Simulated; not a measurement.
# YSe, r2SCAN: a self-consistent calculation at fixed positions

Program: an electronic-structure code (development build), plane waves with its own PAW datasets. The cell is a known structure type with other elements put in, at an estimated volume. It was generated, and needn't be a real material.

## Input

Lengths are in Å, energies in eV and positions fractional. Keys for the starting density, mixing and convergence are left out.

```yaml
crystal:
  lattice:
    - [3.662838, 0.0, 0.0]
    - [0.0, 3.662838, 0.0]
    - [0.0, 0.0, 3.662838]
  atoms:
    - { symbol: "Y", position: [0.5, 0.5, 0.5] }
    - { symbol: Se, position: [0.0, 0.0, 0.0] }
kpoints:
  mp_grid: { grid: [5, 5, 5], shift: [0.0, 0.0, 0.0] }
magnetization:
  spin_polarized: false
scf:
  occupations: { method: fermi_dirac }
  lower_state_search: "off"
hamiltonian:
  pseudopotentials: { kind: paw }
  xc: r2scan
basis:
  ecutwfc: 500
```

## Result

- Free energy: -9341.1861 eV per cell, -4670.5930 eV per atom (its zero depends on the PAW datasets)
- Energy extrapolated to zero smearing: -9341.1571 eV per cell
- Valence electrons: 27
- k-points at the start of the run: 10
- Spin: not polarised

Electrons near each atom are the smooth valence density's integral over a sphere (radii in Å: Y 1.40, Se 1.40). The spheres may overlap, only waves up to 11 Å⁻¹ are summed, and the values aren't ionic charges.

| Atom | Electrons |
|---|---|
| Y 1 | 8.77 |
| Se 2 | 15.14 |

Long-wave Fourier components of the smooth valence density, as its integral over the cell times exp(-iG·r), in electrons:

| h k l | d, Å | Re | Im |
|---|---|---|---|
| 0 0 1 | 3.663 | 5.90 | 0.00 |
| 0 1 0 | 3.663 | 5.90 | 0.00 |
| 1 0 0 | 3.663 | 5.90 | 0.00 |
| 0 1 1 | 2.590 | 14.2 | 0.00 |
| 0 1 -1 | 2.590 | 14.2 | 0.00 |
| 1 0 1 | 2.590 | 14.2 | 0.00 |
| 1 0 -1 | 2.590 | 14.2 | 0.00 |
| 1 1 0 | 2.590 | 14.2 | 0.00 |
| 1 -1 0 | 2.590 | 14.2 | 0.00 |
| 1 1 1 | 2.115 | 5.00 | 0.00 |
| 1 1 -1 | 2.115 | 5.00 | 0.00 |
| 1 -1 1 | 2.115 | 5.00 | 0.00 |
| 1 -1 -1 | 2.115 | 5.00 | 0.00 |
| 0 0 2 | 1.831 | 9.43 | 0.00 |

This state isn't known to be the ground state.
